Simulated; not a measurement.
# CaMg2As2, a composed functional: a self-consistent calculation at fixed positions

Program: an electronic-structure code (development build), plane waves with its own PAW datasets. The cell is strained, with displaced atoms. It was generated, and needn't be a real material.

## Input

Lengths are in Å, energies in eV and positions fractional. Keys for the starting density, mixing and convergence are left out.

```yaml
crystal:
  lattice:
    - [2.268112, 3.844804, 0.022031]
    - [-2.234853, 3.825601, 0.019187]
    - [0.004673, 0.039095, 7.161029]
  atoms:
    - { symbol: Ca, position: [0.991887, 0.00163, 0.003232] }
    - { symbol: Mg, position: [0.332248, 0.341171, 0.63482] }
    - { symbol: Mg, position: [0.663462, 0.682978, 0.361904] }
    - { symbol: As, position: [0.330322, 0.335792, 0.256473] }
    - { symbol: As, position: [0.659859, 0.665926, 0.750485] }
kpoints:
  mp_grid: { grid: [3, 3, 2], shift: [0, 0, 0] }
magnetization:
  spin_polarized: false
scf:
  occupations: { method: methfessel_paxton, width: 0.2538 }
hamiltonian:
  pseudopotentials: { kind: paw }
  xc: { exchange: pbesol, correlation: pbesol, exx: { coeff: 0.283 } }
basis:
  ecutwfc: 420
```

## Result

The hybrid ran on the mesh above. Its free energy and density were then corrected to a 5×5×3 mesh, by adding the change that a PBEsol run showed between the two meshes.

- Free energy: -15296.8971 eV per cell, -3059.3794 eV per atom (its zero depends on the PAW datasets)
- Valence electrons: 60
- k-points at the start of the run: 10
- Spin: not polarised

Electrons near each atom are the smooth valence density's integral over a sphere (radii in Å: Ca 1.40, Mg 1.40, As 1.40). The spheres may overlap, only waves up to 11 Å⁻¹ are summed, and the values aren't ionic charges.

| Atom | Electrons |
|---|---|
| Ca 1 | 8.33 |
| Mg 2 | 8.93 |
| Mg 3 | 8.94 |
| As 4 | 14.19 |
| As 5 | 14.17 |

Long-wave Fourier components of the smooth valence density, as the integral over the cell of the density times exp(-iG·r), in electrons:

| h k l | d, Å | Re | Im |
|---|---|---|---|
| 0 0 1 | 7.161 | -3.84 | -0.27 |
| 1 0 0 | 3.898 | -13.3 | -0.14 |
| 0 1 0 | 3.869 | -12.7 | 0.55 |
| 1 1 0 | 3.835 | -12.7 | 0.48 |
| 0 0 2 | 3.580 | -18.4 | 0.68 |
| 1 0 1 | 3.433 | 2.07 | 0.38 |
| 1 0 -1 | 3.414 | 20.4 | 1.43 |
| 0 1 1 | 3.410 | 1.93 | -0.63 |
| 0 1 -1 | 3.397 | 20.0 | 0.83 |
| 1 1 1 | 3.396 | 20.9 | 0.44 |
| 1 1 -1 | 3.365 | 1.74 | -1.59 |
| 1 0 2 | 2.645 | 4.53 | -0.43 |
| 0 1 2 | 2.634 | 4.18 | -0.14 |
| 1 1 2 | 2.631 | 25.4 | -0.68 |

This state isn't known to be the ground state.
